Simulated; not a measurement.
# Tl2Nd2Hf2, PBE: a self-consistent calculation at fixed positions

Program: an electronic-structure code (development build), plane waves with its own PAW datasets. The cell is a known structure type with other elements put in, at an estimated volume. It was generated, and needn't be a real material.

## Input

Lengths are in Å, energies in eV and positions fractional. Keys for the starting density, mixing and convergence are left out.

```yaml
crystal:
  lattice:
    - [3.894886, 0.0, 0.0]
    - [0.0, 3.894886, 0.0]
    - [0.0, 0.0, 8.852014]
  atoms:
    - { symbol: Tl, position: [0.0, 0.0, 0.0] }
    - { symbol: Tl, position: [0.5, 0.5, 0.0] }
    - { symbol: Nd, position: [0.0, 0.5, 0.615] }
    - { symbol: Nd, position: [0.5, 0.0, 0.385] }
    - { symbol: Hf, position: [0.0, 0.5, 0.269] }
    - { symbol: Hf, position: [0.5, 0.0, 0.731] }
kpoints:
  mp_grid: { grid: [5, 5, 2], shift: [0.0, 0.0, 0.5] }
magnetization:
  spin_polarized: false
scf:
  occupations: { method: methfessel_paxton, width: 0.0602 }
  lower_state_search: "off"
hamiltonian:
  pseudopotentials: { kind: paw }
  xc: pbe
basis:
  ecutwfc: 420
```

## Result

- Free energy: -68985.7108 eV per cell, -11497.6185 eV per atom (its zero depends on the PAW datasets)
- Energy extrapolated to zero smearing: -68985.7087 eV per cell
- Valence electrons: 106
- k-points at the start of the run: 6
- Spin: not polarised

Electrons near each atom are the smooth valence density's integral over a sphere (radii in Å: Tl 1.40, Nd 1.40, Hf 1.40). The spheres may overlap, only waves up to 11 Å⁻¹ are summed, and the values aren't ionic charges.

| Atom | Electrons |
|---|---|
| Tl 1 | 11.64 |
| Tl 2 | 11.64 |
| Nd 3 | 11.88 |
| Nd 4 | 11.88 |
| Hf 5 | 24.18 |
| Hf 6 | 24.18 |

Long-wave Fourier components of the smooth valence density, as its integral over the cell times exp(-iG·r), in electrons:

| h k l | d, Å | Re | Im |
|---|---|---|---|
| 0 0 1 | 8.852 | -1.03 | 0.00 |
| 0 0 2 | 4.426 | -19.8 | 0.00 |
| 0 1 1 | 3.565 | 0.00 | 27.7 |
| 0 1 -1 | 3.565 | 0.00 | -27.7 |
| 1 0 1 | 3.565 | 0.00 | -27.7 |
| 1 0 -1 | 3.565 | 0.00 | 27.7 |
| 0 0 3 | 2.951 | 32.9 | 0.00 |
| 0 1 2 | 2.924 | 0.00 | 4.39 |
| 0 1 -2 | 2.924 | 0.00 | -4.39 |
| 1 0 2 | 2.924 | 0.00 | -4.39 |
| 1 0 -2 | 2.924 | 0.00 | 4.39 |
| 1 1 0 | 2.754 | -31.7 | 0.00 |
| 1 -1 0 | 2.754 | -31.7 | 0.00 |
| 1 1 1 | 2.630 | 23.6 | 0.00 |

This state isn't known to be the ground state.
